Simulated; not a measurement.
# Bi2Dy6Fe, PBE: a self-consistent calculation at fixed positions

Program: an electronic-structure code (development build), plane waves with its own PAW datasets. The cell is a known structure type with other elements put in, at an estimated volume. It was generated, and needn't be a real material.

## Input

Lengths are in Å, energies in eV and positions fractional. Keys for the starting density, mixing and convergence are left out.

```yaml
crystal:
  lattice:
    - [4.10101039, 7.10315818, 0.0]
    - [-4.10101039, 7.10315818, 0.0]
    - [0.0, 0.0, 4.15866209]
  atoms:
    - { symbol: Bi, position: [0.3333, 0.3334, 0.5] }
    - { symbol: Bi, position: [0.6667, 0.6666, 0.5] }
    - { symbol: Dy, position: [0.23738, 0.76262, 0.5], spin: 5.0 }
    - { symbol: Dy, position: [0.76262, 0.0, 0.5], spin: 5.0 }
    - { symbol: Dy, position: [0.0, 0.23738, 0.5], spin: 5.0 }
    - { symbol: Dy, position: [0.59884, 0.40116, 0.0], spin: 5.0 }
    - { symbol: Dy, position: [0.40116, 0.0, 0.0], spin: 5.0 }
    - { symbol: Dy, position: [0.0, 0.59884, 0.0], spin: 5.0 }
    - { symbol: Fe, position: [0.0, 0.0, 0.0], spin: 4.0 }
kpoints:
  mp_grid: { grid: [3, 3, 4], shift: [0.0, 0.0, 0.5] }
magnetization:
  spin_polarized: true
scf:
  occupations: { method: fermi_dirac }
hamiltonian:
  pseudopotentials: { kind: paw }
  xc: pbe
basis:
  ecutwfc: 420
```

## Result

- Free energy: -92909.8151 eV per cell, -10323.3128 eV per atom (its zero depends on the PAW datasets)
- Energy extrapolated to zero smearing: -92909.3352 eV per cell
- Valence electrons: 166
- k-points at the start of the run: 18 (the crystal's symmetry wasn't imposed)
- Spin: collinear
- Total spin moment of the cell: about 28.6 μB

Electrons near each atom are the smooth valence density's integral over a sphere (radii in Å: Bi 1.40, Dy 1.40, Fe 1.40). The spheres may overlap, only waves up to 11 Å⁻¹ are summed, and the values aren't ionic charges. The spin moments are the program's own, from other spheres that don't overlap.

| Atom | Electrons | Spin moment, μB |
|---|---|---|
| Bi 1 | 13.11 | -0.01 |
| Bi 2 | 13.11 | -0.01 |
| Dy 3 | 17.89 | 4.80 |
| Dy 4 | 17.89 | 4.80 |
| Dy 5 | 17.89 | 4.80 |
| Dy 6 | 17.81 | 4.75 |
| Dy 7 | 17.81 | 4.75 |
| Dy 8 | 17.81 | 4.75 |
| Fe 9 | 15.55 | -1.81 |

Long-wave Fourier components of the smooth valence density, as its integral over the cell times exp(-iG·r), in electrons:

| h k l | d, Å | Re | Im |
|---|---|---|---|
| 0 1 0 | 7.103 | 11.5 | 0.00 |
| 1 0 0 | 7.103 | 11.5 | 0.00 |
| 1 1 0 | 7.103 | 11.5 | 0.00 |
| 0 0 1 | 4.159 | -7.69 | 0.00 |
| 1 -1 0 | 4.101 | 1.94 | -4.16 |
| 1 2 0 | 4.101 | 1.94 | -4.16 |
| 2 1 0 | 4.101 | 1.94 | 4.15 |
| 0 1 1 | 3.589 | -3.16 | 0.00 |
| 0 1 -1 | 3.589 | -3.16 | 0.00 |
| 1 0 1 | 3.589 | -3.17 | 0.00 |
| 1 0 -1 | 3.589 | -3.16 | 0.00 |
| 1 1 1 | 3.589 | -3.17 | 0.00 |
| 1 1 -1 | 3.589 | -3.16 | 0.00 |
| 0 2 0 | 3.552 | 12.5 | 0.00 |

This state isn't known to be the ground state. An open f shell has many self-consistent states, and a run often ends in a higher one.
